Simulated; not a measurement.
# Zr6Al2Fe, r2SCAN: a self-consistent calculation at fixed positions

Program: an electronic-structure code (development build), plane waves with its own PAW datasets. The cell is a slab in vacuum. It was generated, and needn't be a real material.

## Input

Lengths are in Å, energies in eV and positions fractional. Keys for the starting density, mixing and convergence are left out.

```yaml
crystal:
  lattice:
    - [8.217816, 0.0, 0.0]
    - [-3.92487, -6.90523, 0.0]
    - [0.0, 0.0, 18.7375121]
  atoms:
    - { symbol: Zr, position: [0.995666, 0.252801, 0.54636454] }
    - { symbol: Zr, position: [0.738177, 0.741607, 0.54569052] }
    - { symbol: Zr, position: [0.24223, 0.981577, 0.54301431] }
    - { symbol: Al, position: [0.662678, 0.324713, 0.54466144] }
    - { symbol: Al, position: [0.329615, 0.672157, 0.54430517] }
    - { symbol: Fe, position: [0.002205, 0.006246, 0.45407358] }
    - { symbol: Zr, position: [0.002551, 0.606383, 0.45407297] }
    - { symbol: Zr, position: [0.400412, 0.390938, 0.45581278] }
    - { symbol: Zr, position: [0.602962, 0.012079, 0.45363546] }
kpoints:
  mp_grid: { grid: [3, 3, 1], shift: [0.0, 0.0, 0.0] }
magnetization:
  spin_polarized: true
scf:
  occupations: { method: fermi_dirac }
hamiltonian:
  pseudopotentials: { kind: paw }
  xc: r2scan
efield:
  axis: 3
  dipole_correction: true
  amplitude: -0.142
basis:
  ecutwfc: 500
```

## Result

- Free energy: -30725.4297 eV per cell, -3413.9366 eV per atom (its zero depends on the PAW datasets)
- Energy extrapolated to zero smearing: -30725.2563 eV per cell
- Valence electrons: 94
- k-points at the start of the run: 5
- Spin: collinear
- Total spin moment of the cell: about -2.9 μB

Electrons near each atom are the smooth valence density's integral over a sphere (radii in Å: Zr 1.40, Al 1.40, Fe 1.40). The spheres may overlap, only waves up to 11 Å⁻¹ are summed, and the values aren't ionic charges. The spin moments are the program's own, from other spheres that don't overlap.

| Atom | Electrons | Spin moment, μB |
|---|---|---|
| Zr 1 | 9.84 | -0.43 |
| Zr 2 | 9.80 | -0.45 |
| Zr 3 | 9.87 | -0.40 |
| Al 4 | 1.96 | 0.09 |
| Al 5 | 1.96 | 0.09 |
| Fe 6 | 15.33 | 2.67 |
| Zr 7 | 9.78 | -0.73 |
| Zr 8 | 9.76 | -0.72 |
| Zr 9 | 9.77 | -0.62 |

Long-wave Fourier components of the smooth valence density, as its integral over the cell times exp(-iG·r), in electrons:

| h k l | d, Å | Re | Im |
|---|---|---|---|
| 0 0 1 | 18.738 | -88.3 | -2.91 |
| 0 0 2 | 9.369 | 73.1 | 5.72 |
| 1 0 0 | 7.144 | 16.5 | -0.01 |
| 1 -1 0 | 6.979 | 15.1 | -0.74 |
| 0 1 0 | 6.905 | 16.5 | -0.34 |
| 1 0 1 | 6.676 | -15.8 | -0.38 |
| 1 0 -1 | 6.676 | -15.4 | 0.53 |
| 1 -1 1 | 6.540 | -14.8 | 0.24 |
| 1 -1 -1 | 6.540 | -13.9 | 1.27 |
| 0 1 1 | 6.479 | -16.4 | -0.61 |
| 0 1 -1 | 6.479 | -15.1 | 1.26 |
| 0 0 3 | 6.246 | -52.2 | -8.19 |
| 1 0 2 | 5.681 | 13.6 | 0.69 |
| 1 0 -2 | 5.681 | 12.9 | -1.19 |

This state isn't known to be the ground state.
